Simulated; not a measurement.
# Mn2Gd6Fe, PBE +U: a self-consistent calculation at fixed positions

Program: an electronic-structure code (development build), plane waves with its own PAW datasets. The cell is a known structure type with other elements put in, then strained and with its atoms displaced. It was generated, and needn't be a real material.

## Input

Lengths are in Å, energies in eV and positions fractional. Keys for the starting density, mixing and convergence are left out.

```yaml
crystal:
  lattice:
    - [7.947501, -0.0297, 0.040871]
    - [-3.999471, 6.91129, 0.01584]
    - [0.019903, 0.020398, 3.874932]
  atoms:
    - { symbol: Mn, position: [0.31999, 0.678463, 0.004253], spin: 4.5 }
    - { symbol: Mn, position: [0.646226, 0.331246, 0.953365], spin: 4.5 }
    - { symbol: Gd, position: [0.614893, 0.002589, 0.465999], spin: 7.0 }
    - { symbol: Gd, position: [0.417323, 0.418046, 0.497612], spin: 7.0 }
    - { symbol: Gd, position: [0.977554, 0.611249, 0.533247], spin: 7.0 }
    - { symbol: Fe, position: [0.991643, 0.979691, 0.483406], spin: 4.0 }
    - { symbol: Gd, position: [0.248227, 0.010828, 0.0054], spin: 7.0 }
    - { symbol: Gd, position: [0.76022, 0.777946, 0.974907], spin: 7.0 }
    - { symbol: Gd, position: [0.989892, 0.227172, 0.960515], spin: 7.0 }
kpoints:
  mp_grid: { grid: [3, 3, 5], shift: [0.0, 0.5, 0.0] }
magnetization:
  spin_polarized: true
scf:
  occupations: { method: fermi_dirac, width: 0.0122 }
hamiltonian:
  pseudopotentials: { kind: paw }
  xc: pbe
  hubbard:
    projectors: all-electron-ortho-atomic
    sites:
      - { species: Fe, l: d, u: 4.15, j: 0.43 }
      - { species: Gd, l: f, u: 6.35, j: 0.6 }
      - { species: Mn, l: d, u: 4.09, j: 0.41 }
basis:
  ecutwfc: 420
```

## Result

- Free energy: -68262.7302 eV per cell, -7584.7478 eV per atom (its zero depends on the PAW datasets)
- Energy extrapolated to zero smearing: -68262.7281 eV per cell
- Valence electrons: 154
- k-points at the start of the run: 23
- Spin: collinear
- Total spin moment of the cell: about 37.5 μB

Electrons near each atom are the smooth valence density's integral over a sphere (radii in Å: Mn 1.40, Gd 1.40, Fe 1.40). The spheres may overlap, only waves up to 11 Å⁻¹ are summed, and the values aren't ionic charges. The spin moments are the program's own, from other spheres that don't overlap.

| Atom | Electrons | Spin moment, μB |
|---|---|---|
| Mn 1 | 14.00 | -4.33 |
| Mn 2 | 14.12 | -4.17 |
| Gd 3 | 15.86 | 7.49 |
| Gd 4 | 15.80 | 7.40 |
| Gd 5 | 15.83 | 7.42 |
| Fe 6 | 15.93 | -2.26 |
| Gd 7 | 15.96 | 7.29 |
| Gd 8 | 16.10 | 7.25 |
| Gd 9 | 15.93 | 7.32 |

Long-wave Fourier components of the smooth valence density, as its integral over the cell times exp(-iG·r), in electrons:

| h k l | d, Å | Re | Im |
|---|---|---|---|
| 1 -1 0 | 6.908 | 12.2 | -2.78 |
| 0 1 0 | 6.896 | 12.9 | 3.29 |
| 1 0 0 | 6.863 | 7.71 | 5.12 |
| 1 -2 0 | 3.993 | 8.76 | 6.38 |
| 2 -1 0 | 3.974 | 6.79 | 0.21 |
| 1 1 0 | 3.966 | 12.3 | 8.28 |
| 0 0 1 | 3.875 | 10.2 | 6.18 |
| 2 -2 0 | 3.454 | 2.88 | -1.87 |
| 0 2 0 | 3.448 | 8.24 | 1.20 |
| 2 0 0 | 3.432 | 9.08 | 3.50 |
| 1 0 1 | 3.395 | -8.06 | -0.79 |
| 0 1 1 | 3.393 | 2.88 | -9.30 |
| 1 -1 1 | 3.385 | -2.65 | 1.45 |
| 1 -1 -1 | 3.374 | -8.71 | 1.97 |

This state isn't known to be the ground state.
